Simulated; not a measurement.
# NSm, B3LYP: a self-consistent calculation at fixed positions

Program: an electronic-structure code (development build), plane waves with its own PAW datasets. The cell is a known structure type with other elements put in, at an estimated volume. It was generated, and needn't be a real material.

## Input

Lengths are in Å, energies in eV and positions fractional. Keys for the starting density, mixing and convergence are left out.

```yaml
crystal:
  lattice:
    - [0.0, 2.55795314, 2.55795314]
    - [2.55795314, 0.0, 2.55795314]
    - [2.55795314, 2.55795314, 0.0]
  atoms:
    - { symbol: "N", position: [0.0, 0.0, 0.0] }
    - { symbol: Sm, position: [0.5, 0.5, 0.5], spin: 5.0 }
kpoints:
  mp_grid: { grid: [4, 4, 4], shift: [0, 0, 0] }
magnetization:
  spin_polarized: true
scf:
  occupations: { method: fermi_dirac }
hamiltonian:
  pseudopotentials: { kind: paw }
  xc: b3lyp
basis:
  ecutwfc: 420
```

## Result

The hybrid ran on the mesh above. Its free energy and density were then corrected to a 6×6×6 mesh, by adding the change that a BLYP run showed between the two meshes.

- Free energy: -8646.4435 eV per cell, -4323.2217 eV per atom (its zero depends on the PAW datasets)
- Valence electrons: 21
- Spin: collinear
- Total spin moment of the cell: about 5.0 μB

Electrons near each atom are the smooth valence density's integral over a sphere (radii in Å: N 1.02, Sm 1.40). The spheres may overlap, only waves up to 11 Å⁻¹ are summed, and the values aren't ionic charges. The spin moments are the program's own, from other spheres that don't overlap.

| Atom | Electrons | Spin moment, μB |
|---|---|---|
| N 1 | 4.82 | -0.12 |
| Sm 2 | 13.62 | 4.97 |

Long-wave Fourier components of the smooth valence density, as its integral over the cell times exp(-iG·r), in electrons:

| h k l | d, Å | Re | Im |
|---|---|---|---|
| 0 0 1 | 2.954 | -4.97 | 0.00 |
| 0 1 0 | 2.954 | -4.97 | 0.00 |
| 1 0 0 | 2.954 | -4.97 | 0.00 |
| 1 1 1 | 2.954 | -4.97 | 0.00 |
| 0 1 1 | 2.558 | 10.3 | 0.00 |
| 1 0 1 | 2.558 | 10.3 | 0.00 |
| 1 1 0 | 2.558 | 10.3 | 0.00 |
| 0 1 -1 | 1.809 | 5.77 | 0.00 |
| 1 0 -1 | 1.809 | 5.74 | 0.00 |
| 1 1 2 | 1.809 | 5.74 | 0.00 |
| 1 2 1 | 1.809 | 5.74 | 0.00 |
| 1 -1 0 | 1.809 | 5.74 | 0.00 |
| 2 1 1 | 1.809 | 5.77 | 0.00 |
| 0 1 2 | 1.542 | -1.77 | 0.00 |

This state isn't known to be the ground state. A hybrid can settle in a wrong state on a partly filled d or f shell, so these values are doubtful.
